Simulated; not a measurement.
# Cr, r2SCAN: a self-consistent calculation at fixed positions

Program: an electronic-structure code (development build), plane waves with its own PAW datasets. The system is an isolated atom, molecule or cluster in a periodic box.

## Input

Lengths are in Å, energies in eV and positions fractional. Keys for the starting density, mixing and convergence are left out.

```yaml
crystal:
  lattice:
    - [8.815067, 0.0, 0.0]
    - [0.0, 8.815067, 0.0]
    - [0.0, 0.0, 8.815067]
  atoms:
    - { symbol: Cr, position: [0.5, 0.5, 0.5], spin: 6.0 }
kpoints:
  mp_grid: { grid: [1, 1, 1], shift: [0.0, 0.0, 0.0] }
magnetization:
  spin_polarized: true
scf:
  occupations: { method: gaussian, width: 0.0207 }
hamiltonian:
  pseudopotentials: { kind: paw }
  xc: r2scan
basis:
  ecutwfc: 500
```

## Result

- Free energy: -3379.2450 eV per cell, -3379.2450 eV per atom (its zero depends on the PAW datasets)
- Energy extrapolated to zero smearing: -3379.2450 eV per cell
- Valence electrons: 14
- k-points at the start of the run: 1
- Spin: collinear
- Total spin moment of the cell: about 6.0 μB

Electrons near each atom are the smooth valence density's integral over a sphere (radii in Å: Cr 1.40). The spheres may overlap, only waves up to 11 Å⁻¹ are summed, and the values aren't ionic charges. The spin moments are the program's own, from other spheres that don't overlap.

| Atom | Electrons | Spin moment, μB |
|---|---|---|
| Cr 1 | 12.80 | 5.99 |

Long-wave Fourier components of the smooth valence density, as its integral over the cell times exp(-iG·r), in electrons:

| h k l | d, Å | Re | Im |
|---|---|---|---|
| 0 0 1 | 8.815 | -13.2 | 0.00 |
| 0 1 0 | 8.815 | -13.2 | 0.00 |
| 1 0 0 | 8.815 | -13.2 | 0.00 |
| 0 1 1 | 6.233 | 12.5 | 0.00 |
| 0 1 -1 | 6.233 | 12.5 | 0.00 |
| 1 0 1 | 6.233 | 12.5 | 0.00 |
| 1 0 -1 | 6.233 | 12.5 | 0.00 |
| 1 1 0 | 6.233 | 12.5 | 0.00 |
| 1 -1 0 | 6.233 | 12.5 | 0.00 |
| 1 1 1 | 5.089 | -11.9 | 0.00 |
| 1 1 -1 | 5.089 | -11.9 | 0.00 |
| 1 -1 1 | 5.089 | -11.9 | 0.00 |
| 1 -1 -1 | 5.089 | -11.9 | 0.00 |
| 0 0 2 | 4.407 | 11.4 | 0.00 |

This state isn't known to be the ground state.
